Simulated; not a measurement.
# Pt2Sb2Lu2, r2SCAN with spin-orbit coupling: a self-consistent calculation at fixed positions

Program: an electronic-structure code (development build), plane waves with its own PAW datasets. The cell is a known structure type with other elements put in, at an estimated volume. It was generated, and needn't be a real material.

## Input

Lengths are in Å, energies in eV and positions fractional. Keys for the starting density, mixing and convergence are left out.

```yaml
crystal:
  lattice:
    - [2.227034, 3.857332, 0.0]
    - [-2.227034, 3.857332, 0.0]
    - [0.0, 0.0, 8.450484]
  atoms:
    - { symbol: Pt, position: [0.0, 0.0, 0.0] }
    - { symbol: Pt, position: [0.0, 0.0, 0.5] }
    - { symbol: Sb, position: [0.3333, 0.3334, 0.75] }
    - { symbol: Sb, position: [0.6666, 0.6667, 0.25] }
    - { symbol: Lu, position: [0.3333, 0.3334, 0.25] }
    - { symbol: Lu, position: [0.6666, 0.6667, 0.75] }
kpoints:
  mp_grid: { grid: [5, 5, 2], shift: [0.0, 0.0, 0.0] }
magnetization:
  noncollinear: true
  spin_orbit: true
scf:
  occupations: { method: fermi_dirac }
hamiltonian:
  pseudopotentials: { kind: paw_fr }
  xc: r2scan
basis:
  ecutwfc: 500
```

## Result

- Free energy: -67436.0114 eV per cell, -11239.3352 eV per atom (its zero depends on the PAW datasets)
- Energy extrapolated to zero smearing: -67435.9401 eV per cell
- Valence electrons: 116
- k-points at the start of the run: 18
- Spin: spinor wavefunctions, with every site's spin moment under 0.01 μB

Electrons near each atom are the smooth valence density's integral over a sphere (radii in Å: Pt 1.40, Sb 1.40, Lu 1.40). The spheres may overlap, only waves up to 11 Å⁻¹ are summed, and the values aren't ionic charges.

| Atom | Electrons |
|---|---|
| Pt 1 | 16.75 |
| Pt 2 | 16.75 |
| Sb 3 | 13.46 |
| Sb 4 | 13.46 |
| Lu 5 | 23.15 |
| Lu 6 | 23.15 |

Long-wave Fourier components of the smooth valence density, as the integral over the cell of the density times exp(-iG·r), in electrons:

| h k l | d, Å | Re | Im |
|---|---|---|---|
| 0 0 2 | 4.225 | -35.1 | 0.00 |
| 0 1 0 | 3.857 | -3.62 | 0.01 |
| 1 0 0 | 3.857 | -3.62 | -0.01 |
| 1 1 0 | 3.857 | -3.61 | 0.00 |
| 0 1 1 | 3.509 | -14.8 | 0.00 |
| 0 1 -1 | 3.509 | 14.8 | 0.00 |
| 1 0 1 | 3.509 | -14.8 | 0.00 |
| 1 0 -1 | 3.509 | 14.8 | 0.00 |
| 1 1 1 | 3.509 | 14.8 | 0.00 |
| 1 1 -1 | 3.509 | -14.8 | 0.00 |
| 0 1 2 | 2.849 | 45.9 | -0.01 |
| 0 1 -2 | 2.849 | 45.9 | -0.01 |
| 1 0 2 | 2.849 | 45.9 | 0.01 |
| 1 0 -2 | 2.849 | 45.9 | 0.01 |

This state isn't known to be the ground state.
